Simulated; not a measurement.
# BaSm2NiO5, a composed functional: a self-consistent calculation at fixed positions

Program: an electronic-structure code (development build), plane waves with its own PAW datasets. The cell is a slab in vacuum. It was generated, and needn't be a real material.

## Input

Lengths are in Å, energies in eV and positions fractional. Keys for the starting density, mixing and convergence are left out.

```yaml
crystal:
  lattice:
    - [6.909344, 0.0, 0.0]
    - [2.953246, 5.040363, 0.0]
    - [0.0, 0.0, 10.912535]
  atoms:
    - { symbol: Ba, position: [0.148701, 0.895349, 0.235753] }
    - { symbol: Sm, position: [0.776794, 0.5679, 0.304763], spin: 5.0 }
    - { symbol: Sm, position: [0.51556, 0.219261, 0.171717], spin: 5.0 }
    - { symbol: Ni, position: [0.04463, 0.461932, 0.072912], spin: 2.0 }
    - { symbol: O, position: [0.305846, 0.107182, 0.025243] }
    - { symbol: O, position: [0.308574, 0.586672, 0.025577] }
    - { symbol: O, position: [0.781033, 0.834618, 0.12052] }
    - { symbol: O, position: [0.779138, 0.353297, 0.120833] }
    - { symbol: O, position: [0.147655, 0.402789, 0.237434] }
kpoints:
  mp_grid: { grid: [3, 4, 1], shift: [0.0, 0.5, 0.0] }
magnetization:
  spin_polarized: true
scf:
  occupations: { method: gaussian, width: 0.048 }
hamiltonian:
  pseudopotentials: { kind: paw }
  xc:
    exchange: { pbe: { weight: 1.0, kappa: 1.026, mu: 0.2575 } }
    correlation: { pbe: { weight: 1.0, beta: 0.0531 } }
basis:
  ecutwfc: 420
```

## Result

- Free energy: -31319.0239 eV per cell, -3479.8915 eV per atom (its zero depends on the PAW datasets)
- Energy extrapolated to zero smearing: -31319.0221 eV per cell
- Valence electrons: 90
- k-points at the start of the run: 6
- Spin: collinear
- Total spin moment of the cell: about 12.0 μB

Electrons near each atom are the smooth valence density's integral over a sphere (radii in Å: Ba 1.40, Sm 1.40, Ni 1.38, O 0.95). The spheres may overlap, only waves up to 11 Å⁻¹ are summed, and the values aren't ionic charges. The spin moments are the program's own, from other spheres that don't overlap.

| Atom | Electrons | Spin moment, μB |
|---|---|---|
| Ba 1 | 7.36 | 0.03 |
| Sm 2 | 13.84 | 5.46 |
| Sm 3 | 13.86 | 4.94 |
| Ni 4 | 17.50 | 0.91 |
| O 5 | 5.41 | -0.30 |
| O 6 | 5.36 | -0.31 |
| O 7 | 5.59 | -0.11 |
| O 8 | 5.52 | -0.07 |
| O 9 | 5.67 | 0.02 |

Long-wave Fourier components of the smooth valence density, as its integral over the cell times exp(-iG·r), in electrons:

| h k l | d, Å | Re | Im |
|---|---|---|---|
| 0 0 1 | 10.912 | 39.8 | -59.8 |
| 1 0 0 | 5.961 | 10.6 | -0.14 |
| 0 0 2 | 5.456 | -8.33 | -32.2 |
| 1 1 0 | 5.435 | -24.0 | 2.87 |
| 1 0 1 | 5.232 | 12.4 | -16.7 |
| 1 0 -1 | 5.232 | -1.58 | -4.71 |
| 0 1 0 | 5.040 | -24.7 | -10.3 |
| 1 1 1 | 4.865 | -11.5 | 23.8 |
| 1 1 -1 | 4.865 | -14.1 | -4.29 |
| 0 1 1 | 4.576 | -16.1 | 4.60 |
| 0 1 -1 | 4.576 | -2.85 | -25.6 |
| 1 0 2 | 4.025 | 0.28 | -15.0 |
| 1 0 -2 | 4.025 | 7.15 | -8.81 |
| 1 1 2 | 3.851 | 10.7 | 10.7 |

This state isn't known to be the ground state. An open f shell has many self-consistent states, and a run often ends in a higher one.
